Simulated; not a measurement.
# Ta2O5, r2SCAN: a self-consistent calculation at fixed positions

Program: an electronic-structure code (development build), plane waves with its own PAW datasets. The cell is strained, with displaced atoms. It was generated, and needn't be a real material.

## Input

Lengths are in Å, energies in eV and positions fractional. Keys for the starting density, mixing and convergence are left out.

```yaml
crystal:
  lattice:
    - [2.64968937, 2.38556033, 0.00222272]
    - [2.6536103, -2.38992024, 0.0001805]
    - [1.85298846, -0.00394208, -5.64330326]
  atoms:
    - { symbol: Ta, position: [0.21160225, 0.22183908, 0.72789465] }
    - { symbol: Ta, position: [0.77724495, 0.78733829, 0.27050542] }
    - { symbol: O, position: [0.35561753, 0.01993101, 0.06683252] }
    - { symbol: O, position: [0.9733994, 0.64209809, 0.93332475] }
    - { symbol: O, position: [0.7733923, 0.40841743, 0.67648071] }
    - { symbol: O, position: [0.59005434, 0.22546663, 0.32268089] }
    - { symbol: O, position: [0.20228295, 0.79617759, 0.49746418] }
kpoints:
  mp_grid: { grid: [5, 5, 3], shift: [0.0, 0.5, 0.5] }
magnetization:
  spin_polarized: false
scf:
  occupations: { method: fermi_dirac }
  lower_state_search: "off"
hamiltonian:
  pseudopotentials: { kind: paw }
  xc: r2scan
basis:
  ecutwfc: 500
```

## Result

- Free energy: -22733.3690 eV per cell, -3247.6241 eV per atom (its zero depends on the PAW datasets)
- Energy extrapolated to zero smearing: -22733.3681 eV per cell
- Valence electrons: 56
- k-points at the start of the run: 38
- Spin: not polarised

Electrons near each atom are the smooth valence density's integral over a sphere (radii in Å: Ta 1.40, O 0.95). The spheres may overlap, only waves up to 11 Å⁻¹ are summed, and the values aren't ionic charges.

| Atom | Electrons |
|---|---|
| Ta 1 | 11.83 |
| Ta 2 | 11.84 |
| O 3 | 5.75 |
| O 4 | 5.74 |
| O 5 | 6.02 |
| O 6 | 6.01 |
| O 7 | 5.82 |

Long-wave Fourier components of the smooth valence density, as its integral over the cell times exp(-iG·r), in electrons:

| h k l | d, Å | Re | Im |
|---|---|---|---|
| 0 0 1 | 5.644 | -2.90 | -0.12 |
| 0 1 0 | 3.469 | 2.84 | 0.34 |
| 1 0 0 | 3.464 | 2.86 | -0.18 |
| 0 1 1 | 3.287 | 11.3 | -6.20 |
| 1 0 1 | 3.281 | 10.9 | 6.46 |
| 0 0 2 | 2.822 | -6.57 | -0.01 |
| 0 1 -1 | 2.707 | -6.73 | 8.39 |
| 1 0 -1 | 2.706 | -6.50 | -8.15 |
| 1 1 1 | 2.625 | -1.08 | -0.20 |
| 1 1 0 | 2.520 | -7.91 | -0.15 |
| 0 1 2 | 2.464 | -2.43 | 7.81 |
| 1 0 2 | 2.460 | -2.14 | -7.75 |
| 1 -1 0 | 2.388 | -2.43 | -13.7 |
| 1 1 2 | 2.262 | -3.70 | -0.03 |

This state isn't known to be the ground state.
